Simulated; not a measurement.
# Sm2P4Cu2, r2SCAN: a self-consistent calculation at fixed positions

Program: an electronic-structure code (development build), plane waves with its own PAW datasets. The cell is strained, with displaced atoms. It was generated, and needn't be a real material.

## Input

Lengths are in Å, energies in eV and positions fractional. Keys for the starting density, mixing and convergence are left out.

```yaml
crystal:
  lattice:
    - [0.099137, 3.910774, -0.002697]
    - [3.711003, 0.099137, 0.003212]
    - [1.89694, 2.011782, -9.556521]
  atoms:
    - { symbol: Sm, position: [0.118782, 0.116375, 0.759663] }
    - { symbol: Sm, position: [0.881294, 0.890422, 0.238396] }
    - { symbol: P, position: [0.352896, 0.310198, 0.317415] }
    - { symbol: P, position: [0.652596, 0.671126, 0.689948] }
    - { symbol: Cu, position: [0.740689, 0.258995, 0.498511] }
    - { symbol: Cu, position: [0.24295, 0.741475, 0.49954] }
    - { symbol: P, position: [0.48822, 0.004571, 0.003018] }
    - { symbol: P, position: [0.000364, 0.479393, 0.005567] }
kpoints:
  mp_grid: { grid: [5, 5, 2], shift: [0.5, 0.5, 0.0] }
magnetization:
  spin_polarized: false
scf:
  occupations: { method: gaussian, width: 0.0151 }
  lower_state_search: standard
hamiltonian:
  pseudopotentials: { kind: paw }
  xc: r2scan
basis:
  ecutwfc: 500
```

## Result

- Free energy: -32811.0666 eV per cell, -4101.3833 eV per atom (its zero depends on the PAW datasets)
- Energy extrapolated to zero smearing: -32811.0660 eV per cell
- Valence electrons: 90
- k-points at the start of the run: 26
- Spin: not polarised

Electrons near each atom are the smooth valence density's integral over a sphere (radii in Å: Sm 1.40, P 1.39, Cu 1.40). The spheres may overlap, only waves up to 11 Å⁻¹ are summed, and the values aren't ionic charges.

| Atom | Electrons |
|---|---|
| Sm 1 | 13.86 |
| Sm 2 | 13.89 |
| P 3 | 4.70 |
| P 4 | 4.67 |
| Cu 5 | 18.58 |
| Cu 6 | 18.59 |
| P 7 | 4.39 |
| P 8 | 4.45 |

Long-wave Fourier components of the smooth valence density, as its integral over the cell times exp(-iG·r), in electrons:

| h k l | d, Å | Re | Im |
|---|---|---|---|
| 0 0 1 | 9.557 | -29.3 | -0.38 |
| 0 0 2 | 4.778 | 11.7 | -0.03 |
| 1 0 1 | 3.829 | 12.9 | -0.02 |
| 1 0 0 | 3.826 | 12.1 | -0.16 |
| 0 1 0 | 3.641 | 11.6 | -0.86 |
| 0 1 1 | 3.638 | 12.5 | -0.71 |
| 1 0 2 | 3.333 | -8.16 | -0.71 |
| 1 0 -1 | 3.328 | -7.50 | -0.03 |
| 0 1 -1 | 3.207 | -5.12 | 0.29 |
| 0 1 2 | 3.202 | -9.79 | -0.11 |
| 0 0 3 | 3.186 | -25.9 | -1.21 |
| 1 1 1 | 2.762 | -12.2 | -1.96 |
| 1 0 3 | 2.734 | -13.0 | -0.33 |
| 1 0 -2 | 2.730 | -13.3 | 0.09 |

This state isn't known to be the ground state.
